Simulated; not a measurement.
# S2TlCo2, HSE06: a self-consistent calculation at fixed positions

Program: an electronic-structure code (development build), plane waves with its own PAW datasets. The cell is strained, with displaced atoms. It was generated, and needn't be a real material.

## Input

Lengths are in Å, energies in eV and positions fractional. Keys for the starting density, mixing and convergence are left out.

```yaml
crystal:
  lattice:
    - [0.009866, 3.825035, 0.058794]
    - [3.706377, 0.009866, 0.009794]
    - [1.841162, 1.815641, -6.804582]
  atoms:
    - { symbol: S, position: [0.355584, 0.364934, 0.317725] }
    - { symbol: S, position: [0.695839, 0.670259, 0.68969] }
    - { symbol: Tl, position: [0.023554, 0.983445, 0.005251] }
    - { symbol: Co, position: [0.829641, 0.269289, 0.494651], spin: 3.0 }
    - { symbol: Co, position: [0.322337, 0.724019, 0.502772], spin: 3.0 }
kpoints:
  mp_grid: { grid: [5, 5, 3], shift: [0, 0, 0] }
magnetization:
  spin_polarized: true
scf:
  occupations: { method: cold, width: 0.0395 }
hamiltonian:
  pseudopotentials: { kind: paw }
  xc: hse06
basis:
  ecutwfc: 420
```

## Result

- Free energy: -23502.9463 eV per cell, -4700.5893 eV per atom (its zero depends on the PAW datasets)
- Energy extrapolated to zero smearing: -23502.9463 eV per cell
- Valence electrons: 59
- k-points at the start of the run: 38
- Spin: collinear
- Total spin moment of the cell: about 5.0 μB

Electrons near each atom are the smooth valence density's integral over a sphere (radii in Å: S 1.32, Tl 1.40, Co 1.39). The spheres may overlap, only waves up to 11 Å⁻¹ are summed, and the values aren't ionic charges. The spin moments are the program's own, from other spheres that don't overlap.

| Atom | Electrons | Spin moment, μB |
|---|---|---|
| S 1 | 5.75 | 0.16 |
| S 2 | 5.60 | 0.12 |
| Tl 3 | 11.13 | 0.02 |
| Co 4 | 16.98 | 2.09 |
| Co 5 | 16.95 | 2.24 |

Long-wave Fourier components of the smooth valence density, as the integral over the cell of the density times exp(-iG·r), in electrons:

| h k l | d, Å | Re | Im |
|---|---|---|---|
| 0 0 1 | 6.836 | -24.5 | -0.50 |
| 1 0 0 | 3.712 | 5.44 | -0.90 |
| 1 0 1 | 3.654 | 3.89 | -0.80 |
| 0 1 0 | 3.582 | 0.26 | 1.16 |
| 0 1 1 | 3.573 | 7.68 | 1.17 |
| 0 0 2 | 3.418 | 29.9 | 0.12 |
| 1 0 -1 | 2.974 | 10.9 | -0.93 |
| 1 0 2 | 2.887 | 10.5 | -2.03 |
| 0 1 -1 | 2.883 | 15.5 | 0.59 |
| 0 1 2 | 2.869 | 9.06 | -0.62 |
| 1 1 1 | 2.668 | -11.0 | 8.35 |
| 1 -1 0 | 2.655 | -10.5 | 9.49 |
| 1 1 0 | 2.507 | 24.2 | -9.64 |
| 1 -1 -1 | 2.489 | 23.3 | -12.1 |

This state isn't known to be the ground state. A hybrid can settle in a wrong state on a partly filled d or f shell, so these values are doubtful.
